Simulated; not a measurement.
# F6PdZnAl, a composed functional: a self-consistent calculation at fixed positions

Program: an electronic-structure code (development build), plane waves with its own PAW datasets. The cell is a crystal's, with a point defect. It was generated, and needn't be a real material.

## Input

Lengths are in Å, energies in eV and positions fractional. Keys for the starting density, mixing and convergence are left out.

```yaml
crystal:
  lattice:
    - [2.719128, 4.650229, 0.018688]
    - [-2.627303, 4.597214, -0.00645]
    - [-0.007434, -3.075968, 4.797512]
  atoms:
    - { symbol: F, position: [0.281278, 0.654488, 0.761805] }
    - { symbol: F, position: [0.925268, 0.294327, 0.788476] }
    - { symbol: F, position: [0.615, 0.933077, 0.764566] }
    - { symbol: F, position: [0.73248, 0.432024, 0.261776] }
    - { symbol: F, position: [0.044602, 0.713582, 0.147314] }
    - { symbol: F, position: [0.346263, 0.085271, 0.201954] }
    - { symbol: Pd, position: [0.991925, 0.997544, 0.958388] }
    - { symbol: Zn, position: [0.486227, 0.47628, 0.488712] }
    - { symbol: Al, position: [0.88554, 0.756913, 0.441489] }
kpoints:
  mp_grid: { grid: [4, 4, 4], shift: [0.5, 0.0, 0.0] }
magnetization:
  spin_polarized: false
scf:
  occupations: { method: fermi_dirac }
  lower_state_search: "off"
hamiltonian:
  pseudopotentials: { kind: paw }
  xc: { exchange: { rpw86: 0.6, slater: 0.4 }, correlation: pbesol }
total_charge: 1
basis:
  ecutwfc: 420
```

## Result

- Free energy: -15597.0079 eV per cell, -1733.0009 eV per atom (its zero depends on the PAW datasets)
- Energy extrapolated to zero smearing: -15596.9529 eV per cell
- Valence electrons: 74
- k-points at the start of the run: 32
- Spin: not polarised

Electrons near each atom are the smooth valence density's integral over a sphere (radii in Å: F 0.96, Pd 1.40, Zn 1.40, Al 1.40). The spheres may overlap, only waves up to 11 Å⁻¹ are summed, and the values aren't ionic charges.

| Atom | Electrons |
|---|---|
| F 1 | 6.70 |
| F 2 | 6.59 |
| F 3 | 6.62 |
| F 4 | 6.64 |
| F 5 | 6.60 |
| F 6 | 6.66 |
| Pd 7 | 17.69 |
| Zn 8 | 11.07 |
| Al 9 | 1.92 |

Long-wave Fourier components of the smooth valence density, as its integral over the cell times exp(-iG·r), in electrons:

| h k l | d, Å | Re | Im |
|---|---|---|---|
| 0 0 1 | 4.801 | 11.0 | 4.16 |
| 1 0 0 | 4.453 | 6.76 | 0.72 |
| 1 1 -1 | 4.399 | 4.30 | -5.92 |
| 0 1 0 | 4.363 | 3.33 | 1.73 |
| 1 0 -1 | 3.900 | 25.8 | -4.11 |
| 1 1 0 | 3.895 | 20.8 | 0.24 |
| 0 1 -1 | 3.882 | 25.4 | -3.44 |
| 1 0 1 | 2.865 | 20.5 | 1.53 |
| 1 1 -2 | 2.837 | 11.9 | -1.19 |
| 0 1 1 | 2.823 | 17.1 | 8.14 |
| 2 1 -1 | 2.693 | -4.66 | 2.32 |
| 1 -1 0 | 2.673 | 4.95 | -2.66 |
| 1 2 -1 | 2.647 | 11.5 | 1.49 |
| 1 1 1 | 2.448 | -0.29 | 4.81 |

This state isn't known to be the ground state.
